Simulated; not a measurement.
# Sr2Mn6P5, r2SCAN: a self-consistent calculation at fixed positions

Program: an electronic-structure code (development build), plane waves with its own PAW datasets. The cell is a known structure type with other elements put in, at an estimated volume. It was generated, and needn't be a real material.

## Input

Lengths are in Å, energies in eV and positions fractional. Keys for the starting density, mixing and convergence are left out.

```yaml
crystal:
  lattice:
    - [0.0, 4.139363, 0.0]
    - [4.139363, 0.0, 0.0]
    - [2.069682, 2.069682, -12.394254]
  atoms:
    - { symbol: Sr, position: [0.35112, 0.35112, 0.29776] }
    - { symbol: Sr, position: [0.64888, 0.64888, 0.70224] }
    - { symbol: Mn, position: [0.05213, 0.55213, 0.89574] }
    - { symbol: Mn, position: [0.55213, 0.05213, 0.89574] }
    - { symbol: Mn, position: [0.94787, 0.44787, 0.10426] }
    - { symbol: Mn, position: [0.44787, 0.94787, 0.10426] }
    - { symbol: Mn, position: [0.75, 0.25, 0.5] }
    - { symbol: Mn, position: [0.25, 0.75, 0.5] }
    - { symbol: P, position: [0.5, 0.5, 0.0] }
    - { symbol: P, position: [0.10411, 0.10411, 0.79178] }
    - { symbol: P, position: [0.89589, 0.89589, 0.20822] }
    - { symbol: P, position: [0.19803, 0.19803, 0.60394] }
    - { symbol: P, position: [0.80197, 0.80197, 0.39606] }
kpoints:
  mp_grid: { grid: [5, 5, 2], shift: [0.5, 0.5, 0.5] }
magnetization:
  spin_polarized: false
scf:
  occupations: { method: methfessel_paxton, width: 0.0266 }
  lower_state_search: "off"
hamiltonian:
  pseudopotentials: { kind: paw }
  xc: r2scan
basis:
  ecutwfc: 500
```

## Result

- Free energy: -34331.3105 eV per cell, -2640.8700 eV per atom (its zero depends on the PAW datasets)
- Energy extrapolated to zero smearing: -34331.3103 eV per cell
- Valence electrons: 135
- k-points at the start of the run: 15
- Spin: not polarised

Electrons near each atom are the smooth valence density's integral over a sphere (radii in Å: Sr 1.40, Mn 1.40, P 1.39). The spheres may overlap, only waves up to 11 Å⁻¹ are summed, and the values aren't ionic charges.

| Atom | Electrons |
|---|---|
| Sr 1 | 8.17 |
| Sr 2 | 8.17 |
| Mn 3 | 14.61 |
| Mn 4 | 14.61 |
| Mn 5 | 14.61 |
| Mn 6 | 14.61 |
| Mn 7 | 14.59 |
| Mn 8 | 14.59 |
| P 9 | 4.97 |
| P 10 | 4.83 |
| P 11 | 4.83 |
| P 12 | 4.81 |
| P 13 | 4.81 |

Long-wave Fourier components of the smooth valence density, as its integral over the cell times exp(-iG·r), in electrons:

| h k l | d, Å | Re | Im |
|---|---|---|---|
| 0 0 1 | 12.394 | 11.2 | 0.00 |
| 0 0 2 | 6.197 | 27.3 | 0.00 |
| 0 0 3 | 4.131 | -32.4 | 0.00 |
| 0 1 0 | 4.083 | -3.95 | 0.00 |
| 1 0 0 | 4.083 | -3.95 | 0.00 |
| 0 1 1 | 4.083 | -3.95 | 0.00 |
| 1 0 1 | 4.083 | -3.95 | 0.00 |
| 0 1 2 | 3.701 | 2.22 | 0.00 |
| 0 1 -1 | 3.701 | 2.22 | 0.00 |
| 1 0 2 | 3.701 | 2.22 | 0.00 |
| 1 0 -1 | 3.701 | 2.22 | 0.00 |
| 0 1 -2 | 3.177 | -1.59 | 0.00 |
| 1 0 -2 | 3.177 | -1.59 | 0.00 |
| 0 1 3 | 3.177 | -1.60 | 0.00 |

This state isn't known to be the ground state.
